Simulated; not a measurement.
# SnPr3, a composed functional: a self-consistent calculation at fixed positions

Program: an electronic-structure code (development build), plane waves with its own PAW datasets. The cell is a known structure type with other elements put in, at an estimated volume. It was generated, and needn't be a real material.

## Input

Lengths are in Å, energies in eV and positions fractional. Keys for the starting density, mixing and convergence are left out.

```yaml
crystal:
  lattice:
    - [5.621118, 0.0, 0.0]
    - [0.0, 5.621118, 0.0]
    - [0.0, 0.0, 5.621118]
  atoms:
    - { symbol: Sn, position: [0.0, 0.0, 0.0] }
    - { symbol: Pr, position: [0.0, 0.5, 0.5] }
    - { symbol: Pr, position: [0.5, 0.0, 0.5] }
    - { symbol: Pr, position: [0.5, 0.5, 0.0] }
kpoints:
  mp_grid: { grid: [3, 3, 3], shift: [0.5, 0.5, 0.5] }
magnetization:
  spin_polarized: false
scf:
  occupations: { method: fermi_dirac, width: 0.0428 }
  lower_state_search: "off"
hamiltonian:
  pseudopotentials: { kind: paw }
  xc:
    exchange: { pbe: { weight: 1.0, kappa: 1.075, mu: 0.1636 } }
    correlation: pbe
basis:
  ecutwfc: 420
```

## Result

- Free energy: -26607.9510 eV per cell, -6651.9878 eV per atom (its zero depends on the PAW datasets)
- Energy extrapolated to zero smearing: -26607.7352 eV per cell
- Valence electrons: 53
- k-points at the start of the run: 4
- Spin: not polarised

Electrons near each atom are the smooth valence density's integral over a sphere (radii in Å: Sn 1.40, Pr 1.40). The spheres may overlap, only waves up to 11 Å⁻¹ are summed, and the values aren't ionic charges.

| Atom | Electrons |
|---|---|
| Sn 1 | 12.02 |
| Pr 2 | 10.31 |
| Pr 3 | 10.31 |
| Pr 4 | 10.31 |

Long-wave Fourier components of the smooth valence density, as its integral over the cell times exp(-iG·r), in electrons:

| h k l | d, Å | Re | Im |
|---|---|---|---|
| 0 0 1 | 5.621 | 1.92 | 0.00 |
| 0 1 0 | 5.621 | 1.92 | 0.00 |
| 1 0 0 | 5.621 | 1.92 | 0.00 |
| 0 1 1 | 3.975 | 2.47 | 0.00 |
| 0 1 -1 | 3.975 | 2.47 | 0.00 |
| 1 0 1 | 3.975 | 2.47 | 0.00 |
| 1 0 -1 | 3.975 | 2.47 | 0.00 |
| 1 1 0 | 3.975 | 2.47 | 0.00 |
| 1 -1 0 | 3.975 | 2.47 | 0.00 |
| 1 1 1 | 3.245 | 27.1 | 0.00 |
| 1 1 -1 | 3.245 | 27.1 | 0.00 |
| 1 -1 1 | 3.245 | 27.1 | 0.00 |
| 1 -1 -1 | 3.245 | 27.1 | 0.00 |
| 0 0 2 | 2.811 | 22.9 | 0.00 |

This state isn't known to be the ground state.
